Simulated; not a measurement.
# NiCa11O12, PBE: a self-consistent calculation at fixed positions

Program: an electronic-structure code (development build), plane waves with its own PAW datasets. The cell is a crystal's, with a point defect. It was generated, and needn't be a real material.

## Input

Lengths are in Å, energies in eV and positions fractional. Keys for the starting density, mixing and convergence are left out.

```yaml
crystal:
  lattice:
    - [0.0, 4.80551113, 4.80551113]
    - [4.80551113, 0.0, 4.80551113]
    - [7.2082667, 7.2082667, 0.0]
  atoms:
    - { symbol: Ni, position: [0.0, 0.0, 0.0], spin: -0.36 }
    - { symbol: Ca, position: [0.0, 0.0, 0.333333333], spin: 0.6 }
    - { symbol: Ca, position: [0.0, 0.0, 0.666666667], spin: 0.6 }
    - { symbol: Ca, position: [0.0, 0.5, 0.0], spin: 0.6 }
    - { symbol: Ca, position: [0.0, 0.5, 0.333333333], spin: 0.6 }
    - { symbol: Ca, position: [0.0, 0.5, 0.666666667], spin: 0.6 }
    - { symbol: Ca, position: [0.5, 0.0, 0.0], spin: 0.6 }
    - { symbol: Ca, position: [0.5, 0.0, 0.333333333], spin: 0.6 }
    - { symbol: Ca, position: [0.5, 0.0, 0.666666667], spin: 0.6 }
    - { symbol: Ca, position: [0.5, 0.5, 0.0], spin: 0.6 }
    - { symbol: Ca, position: [0.5, 0.5, 0.333333333], spin: 0.6 }
    - { symbol: Ca, position: [0.5, 0.5, 0.666666667], spin: 0.6 }
    - { symbol: O, position: [0.25, 0.25, 0.166666667], spin: 0.6 }
    - { symbol: O, position: [0.25, 0.25, 0.5], spin: 0.6 }
    - { symbol: O, position: [0.25, 0.25, 0.833333333], spin: 0.6 }
    - { symbol: O, position: [0.25, 0.75, 0.166666667], spin: 0.6 }
    - { symbol: O, position: [0.25, 0.75, 0.5], spin: 0.6 }
    - { symbol: O, position: [0.25, 0.75, 0.833333333], spin: 0.6 }
    - { symbol: O, position: [0.75, 0.25, 0.166666667], spin: 0.6 }
    - { symbol: O, position: [0.75, 0.25, 0.5], spin: 0.6 }
    - { symbol: O, position: [0.75, 0.25, 0.833333333], spin: 0.6 }
    - { symbol: O, position: [0.75, 0.75, 0.166666667], spin: 0.6 }
    - { symbol: O, position: [0.75, 0.75, 0.5], spin: 0.6 }
    - { symbol: O, position: [0.75, 0.75, 0.833333333], spin: 0.6 }
kpoints:
  mp_grid: { grid: [3, 3, 2], shift: [0.0, 0.0, 0.0] }
magnetization:
  spin_polarized: true
scf:
  occupations: { method: fermi_dirac }
  lower_state_search: "off"
hamiltonian:
  pseudopotentials: { kind: paw }
  xc: pbe
basis:
  ecutwfc: 420
```

## Result

- Free energy: -32670.0290 eV per cell, -1361.2512 eV per atom (its zero depends on the PAW datasets)
- Valence electrons: 200
- Spin: collinear
- Total spin moment of the cell: about -2.0 μB

Electrons near each atom are the smooth valence density's integral over a sphere (radii in Å: Ni 1.38, Ca 1.40, O 0.95). The spheres may overlap, only waves up to 11 Å⁻¹ are summed, and the values aren't ionic charges. The spin moments are the program's own, from other spheres that don't overlap.

| Atom | Electrons | Spin moment, μB |
|---|---|---|
| Ni 1 | 16.85 | -1.53 |
| Ca 2 | 8.66 | 0.00 |
| Ca 3 | 8.66 | 0.00 |
| Ca 4 | 8.64 | 0.00 |
| Ca 5 | 8.66 | 0.00 |
| Ca 6 | 8.66 | 0.00 |
| Ca 7 | 8.64 | 0.00 |
| Ca 8 | 8.66 | 0.00 |
| Ca 9 | 8.66 | 0.00 |
| Ca 10 | 8.64 | 0.00 |
| Ca 11 | 8.66 | -0.01 |
| Ca 12 | 8.66 | -0.01 |
| O 13 | 5.67 | 0.00 |
| O 14 | 5.67 | 0.00 |
| O 15 | 5.62 | -0.07 |
| O 16 | 5.62 | -0.07 |
| O 17 | 5.67 | 0.00 |
| O 18 | 5.62 | -0.07 |
| O 19 | 5.62 | -0.07 |
| O 20 | 5.67 | 0.00 |
| O 21 | 5.62 | -0.07 |
| O 22 | 5.62 | -0.07 |
| O 23 | 5.67 | 0.00 |
| O 24 | 5.67 | 0.00 |

Long-wave Fourier components of the smooth valence density, as its integral over the cell times exp(-iG·r), in electrons:

| h k l | d, Å | Re | Im |
|---|---|---|---|
| 0 0 1 | 8.323 | 8.13 | 0.00 |
| 1 1 1 | 5.886 | 8.17 | 0.00 |
| 0 1 1 | 5.549 | 8.12 | 0.00 |
| 1 0 1 | 5.549 | 8.12 | 0.00 |
| 0 1 0 | 5.549 | 8.20 | 0.00 |
| 1 0 0 | 5.549 | 8.20 | 0.00 |
| 1 1 2 | 4.806 | 8.19 | 0.00 |
| 1 1 0 | 4.806 | 8.06 | 0.00 |
| 0 0 2 | 4.162 | 8.17 | 0.00 |
| 0 1 2 | 4.037 | 8.00 | 0.00 |
| 1 0 2 | 4.037 | 8.00 | 0.00 |
| 1 0 -1 | 4.037 | 8.12 | 0.00 |
| 0 1 -1 | 4.037 | 8.12 | 0.00 |
| 1 1 3 | 3.398 | 7.96 | 0.00 |

This state isn't known to be the ground state.
